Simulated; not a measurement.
# S4Na6Au2, revPBE: a self-consistent calculation at fixed positions

Program: an electronic-structure code (development build), plane waves with its own PAW datasets. The cell matches entry 1510251 of the Crystallography Open Database, at 1.030 times its volume per atom.

## Input

Lengths are in Å, energies in eV and positions fractional. Keys for the starting density, mixing and convergence are left out.

```yaml
crystal:
  lattice:
    - [3.84964403, 2.22259246, 5.61294563]
    - [-3.84964403, 2.22259246, 5.61294563]
    - [0.0, -4.44518492, 5.61294563]
  atoms:
    - { symbol: S, position: [0.138, 0.138, 0.138] }
    - { symbol: S, position: [0.362, 0.362, 0.362] }
    - { symbol: S, position: [0.862, 0.862, 0.862] }
    - { symbol: S, position: [0.638, 0.638, 0.638] }
    - { symbol: Na, position: [0.97, 0.53, 0.25] }
    - { symbol: Na, position: [0.25, 0.97, 0.53] }
    - { symbol: Na, position: [0.53, 0.25, 0.97] }
    - { symbol: Na, position: [0.03, 0.47, 0.75] }
    - { symbol: Na, position: [0.75, 0.03, 0.47] }
    - { symbol: Na, position: [0.47, 0.75, 0.03] }
    - { symbol: Au, position: [0.0, 0.0, 0.0] }
    - { symbol: Au, position: [0.5, 0.5, 0.5] }
kpoints:
  mp_grid: { grid: [3, 3, 3], shift: [0.0, 0.0, 0.0] }
magnetization:
  spin_polarized: false
scf:
  occupations: { method: tetrahedron }
  lower_state_search: "off"
hamiltonian:
  pseudopotentials: { kind: paw }
  xc: revpbe
basis:
  ecutwfc: 420
```

## Result

- Free energy: -38878.4622 eV per cell, -3239.8718 eV per atom (its zero depends on the PAW datasets)
- Valence electrons: 116
- k-points at the start of the run: 6
- Spin: not polarised

Electrons near each atom are the smooth valence density's integral over a sphere (radii in Å: S 1.32, Na 1.40, Au 1.40). The spheres may overlap, only waves up to 11 Å⁻¹ are summed, and the values aren't ionic charges.

| Atom | Electrons |
|---|---|
| S 1 | 5.39 |
| S 2 | 5.39 |
| S 3 | 5.39 |
| S 4 | 5.39 |
| Na 5 | 8.25 |
| Na 6 | 8.25 |
| Na 7 | 8.25 |
| Na 8 | 8.25 |
| Na 9 | 8.25 |
| Na 10 | 8.25 |
| Au 11 | 17.98 |
| Au 12 | 17.98 |

Long-wave Fourier components of the smooth valence density, as its integral over the cell times exp(-iG·r), in electrons:

| h k l | d, Å | Re | Im |
|---|---|---|---|
| 1 0 1 | 5.227 | 19.1 | 0.00 |
| 0 1 1 | 5.227 | 19.1 | 0.00 |
| 1 1 0 | 5.227 | 19.1 | 0.00 |
| 0 1 -1 | 3.850 | 24.1 | 0.00 |
| 1 0 -1 | 3.850 | 24.1 | 0.00 |
| 1 -1 0 | 3.850 | 24.1 | 0.00 |
| 1 1 2 | 3.560 | 22.3 | 0.00 |
| 2 1 1 | 3.560 | 22.3 | 0.00 |
| 1 2 1 | 3.560 | 22.3 | 0.00 |
| 1 0 2 | 3.175 | -31.8 | 0.00 |
| 2 0 1 | 3.175 | 31.8 | 0.00 |
| 0 1 2 | 3.175 | 31.8 | 0.00 |
| 2 1 0 | 3.175 | -31.8 | 0.00 |
| 0 2 1 | 3.175 | -31.8 | 0.00 |

This state isn't known to be the ground state.
